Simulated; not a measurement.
# S2Pb2, PBE: a self-consistent calculation at fixed positions

Program: an electronic-structure code (development build), plane waves with its own PAW datasets. The cell is a known structure type with other elements put in, then strained and with its atoms displaced. It was generated, and needn't be a real material.

## Input

Lengths are in Å, energies in eV and positions fractional. Keys for the starting density, mixing and convergence are left out.

```yaml
crystal:
  lattice:
    - [2.046569, 3.55685, 0.016447]
    - [-2.045342, 3.556141, 0.006886]
    - [0.014486, 0.02041, 6.237707]
  atoms:
    - { symbol: S, position: [0.417887, 0.285149, 0.263602] }
    - { symbol: S, position: [0.638554, 0.689917, 0.756914] }
    - { symbol: Pb, position: [0.03076, 0.978605, 0.043341] }
    - { symbol: Pb, position: [0.067959, 0.047758, 0.517971] }
kpoints:
  mp_grid: { grid: [5, 5, 3], shift: [0.5, 0.5, 0.5] }
magnetization:
  spin_polarized: false
scf:
  occupations: { method: fermi_dirac }
  lower_state_search: "off"
hamiltonian:
  pseudopotentials: { kind: paw }
  xc: pbe
basis:
  ecutwfc: 420
```

## Result

- Free energy: -25617.1667 eV per cell, -6404.2917 eV per atom (its zero depends on the PAW datasets)
- Energy extrapolated to zero smearing: -25617.1613 eV per cell
- Valence electrons: 40
- k-points at the start of the run: 38
- Spin: not polarised

Electrons near each atom are the smooth valence density's integral over a sphere (radii in Å: S 1.32, Pb 1.40). The spheres may overlap, only waves up to 11 Å⁻¹ are summed, and the values aren't ionic charges.

| Atom | Electrons |
|---|---|
| S 1 | 5.45 |
| S 2 | 5.37 |
| Pb 3 | 12.04 |
| Pb 4 | 12.09 |

Long-wave Fourier components of the smooth valence density, as its integral over the cell times exp(-iG·r), in electrons:

| h k l | d, Å | Re | Im |
|---|---|---|---|
| 0 0 1 | 6.238 | -0.58 | -1.81 |
| 1 1 0 | 3.556 | 12.6 | -6.00 |
| 1 0 0 | 3.547 | 11.3 | -4.33 |
| 0 1 0 | 3.546 | 14.9 | -1.55 |
| 0 0 2 | 3.119 | 8.55 | -4.99 |
| 1 1 1 | 3.098 | 7.27 | 2.37 |
| 1 0 1 | 3.093 | -3.15 | 1.27 |
| 0 1 -1 | 3.084 | 4.82 | 5.23 |
| 0 1 1 | 3.082 | -4.75 | 1.90 |
| 1 1 -1 | 3.081 | -3.89 | 6.17 |
| 1 0 -1 | 3.074 | 3.95 | 2.54 |
| 1 1 2 | 2.353 | 8.84 | -7.91 |
| 1 0 2 | 2.351 | 10.9 | -7.79 |
| 0 1 -2 | 2.343 | 10.6 | 3.22 |

This state isn't known to be the ground state.
